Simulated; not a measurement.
# HfPt3, HSE06: a self-consistent calculation at fixed positions

Program: an electronic-structure code (development build), plane waves with its own PAW datasets. The cell is a known structure type with other elements put in, then strained and with its atoms displaced. It was generated, and needn't be a real material.

## Input

Lengths are in Å, energies in eV and positions fractional. Keys for the starting density, mixing and convergence are left out.

```yaml
crystal:
  lattice:
    - [-0.070391, 3.945641, 0.037395]
    - [3.763652, -0.070391, 0.036607]
    - [1.806396, 1.896524, -4.223366]
  atoms:
    - { symbol: Hf, position: [0.994217, 0.023551, 0.002279] }
    - { symbol: Pt, position: [0.495457, 0.528337, 0.97215] }
    - { symbol: Pt, position: [0.757996, 0.232941, 0.447749] }
    - { symbol: Pt, position: [0.229654, 0.731213, 0.512654] }
kpoints:
  mp_grid: { grid: [3, 3, 3], shift: [0, 0, 0] }
magnetization:
  spin_polarized: false
scf:
  occupations: { method: fermi_dirac }
hamiltonian:
  pseudopotentials: { kind: paw }
  xc: hse06
basis:
  ecutwfc: 420
```

## Result

The hybrid ran on the mesh above. Its free energy and density were then corrected to a 5×5×4 mesh, by adding the change that a PBE run showed between the two meshes.

- Free energy: -53301.0063 eV per cell, -13325.2516 eV per atom (its zero depends on the PAW datasets)
- Valence electrons: 80
- k-points at the start of the run: 14
- Spin: not polarised

Electrons near each atom are the smooth valence density's integral over a sphere (radii in Å: Hf 1.40, Pt 1.40). The spheres may overlap, only waves up to 11 Å⁻¹ are summed, and the values aren't ionic charges.

| Atom | Electrons |
|---|---|
| Hf 1 | 24.19 |
| Pt 2 | 17.27 |
| Pt 3 | 17.28 |
| Pt 4 | 17.23 |

Long-wave Fourier components of the smooth valence density, as its integral over the cell times exp(-iG·r), in electrons:

| h k l | d, Å | Re | Im |
|---|---|---|---|
| 0 0 1 | 4.259 | 7.44 | -1.28 |
| 1 0 0 | 3.605 | 8.97 | 0.41 |
| 1 0 1 | 3.552 | 9.78 | -1.64 |
| 0 1 0 | 3.466 | 6.48 | -0.64 |
| 0 1 1 | 3.416 | 1.69 | -4.15 |
| 1 -1 0 | 2.773 | 6.05 | 6.59 |
| 1 1 1 | 2.673 | 7.08 | -7.01 |
| 1 0 -1 | 2.326 | 1.40 | 2.30 |
| 1 -1 1 | 2.325 | 37.5 | 6.22 |
| 1 -1 -1 | 2.323 | 37.1 | -0.01 |
| 1 1 0 | 2.292 | 37.3 | -0.37 |
| 0 1 -1 | 2.288 | 9.70 | 0.86 |
| 1 0 2 | 2.283 | 1.78 | -4.26 |
| 0 1 2 | 2.245 | 11.5 | -1.58 |

This state isn't known to be the ground state.
